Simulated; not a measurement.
# K2S2Au2, r2SCAN: a self-consistent calculation at fixed positions

Program: an electronic-structure code (development build), plane waves with its own PAW datasets. The cell is disordered. It was generated, and needn't be a real material.

## Input

Lengths are in Å, energies in eV and positions fractional. Keys for the starting density, mixing and convergence are left out.

```yaml
crystal:
  lattice:
    - [5.828503, -0.586314, -0.481457]
    - [0.470167, 5.765919, 0.106264]
    - [-0.096475, 0.387935, 5.36987]
  atoms:
    - { symbol: K, position: [0.938421, 0.70975, 0.666791] }
    - { symbol: K, position: [0.433286, 0.415217, 0.066533] }
    - { symbol: S, position: [0.429837, 0.674999, 0.543029] }
    - { symbol: S, position: [0.540782, 0.935699, 0.886694] }
    - { symbol: Au, position: [0.949164, 0.269931, 0.328483] }
    - { symbol: Au, position: [0.18954, 0.905163, 0.167527] }
kpoints:
  mp_grid: { grid: [3, 3, 4], shift: [0.5, 0.5, 0.0] }
magnetization:
  spin_polarized: false
scf:
  occupations: { method: fermi_dirac }
  lower_state_search: "off"
hamiltonian:
  pseudopotentials: { kind: paw }
  xc: r2scan
basis:
  ecutwfc: 500
```

## Result

- Free energy: -31224.4924 eV per cell, -5204.0821 eV per atom (its zero depends on the PAW datasets)
- Energy extrapolated to zero smearing: -31224.4855 eV per cell
- Valence electrons: 68
- k-points at the start of the run: 19
- Spin: not polarised

Electrons near each atom are the smooth valence density's integral over a sphere (radii in Å: K 1.40, S 1.32, Au 1.40). The spheres may overlap, only waves up to 11 Å⁻¹ are summed, and the values aren't ionic charges.

| Atom | Electrons |
|---|---|
| K 1 | 7.87 |
| K 2 | 7.87 |
| S 3 | 5.14 |
| S 4 | 5.05 |
| Au 5 | 17.75 |
| Au 6 | 17.72 |

Long-wave Fourier components of the smooth valence density, as the integral over the cell of the density times exp(-iG·r), in electrons:

| h k l | d, Å | Re | Im |
|---|---|---|---|
| 1 0 0 | 5.844 | 12.9 | -11.2 |
| 0 1 0 | 5.763 | 5.73 | 2.40 |
| 0 0 1 | 5.334 | 2.27 | -20.7 |
| 1 0 -1 | 4.164 | -0.58 | 2.96 |
| 1 -1 0 | 4.126 | -5.13 | -1.67 |
| 0 1 1 | 4.096 | -7.07 | -3.40 |
| 1 1 0 | 4.081 | 13.9 | -15.1 |
| 0 1 -1 | 3.755 | 19.9 | 8.66 |
| 1 0 1 | 3.748 | -21.3 | -21.8 |
| 1 -1 -1 | 3.503 | 2.20 | -15.7 |
| 1 1 -1 | 3.260 | 22.5 | 22.0 |
| 1 1 1 | 3.223 | -14.2 | -10.8 |
| 1 -1 1 | 3.067 | 5.76 | -6.23 |
| 2 0 0 | 2.922 | 11.3 | 6.64 |

This state isn't known to be the ground state.
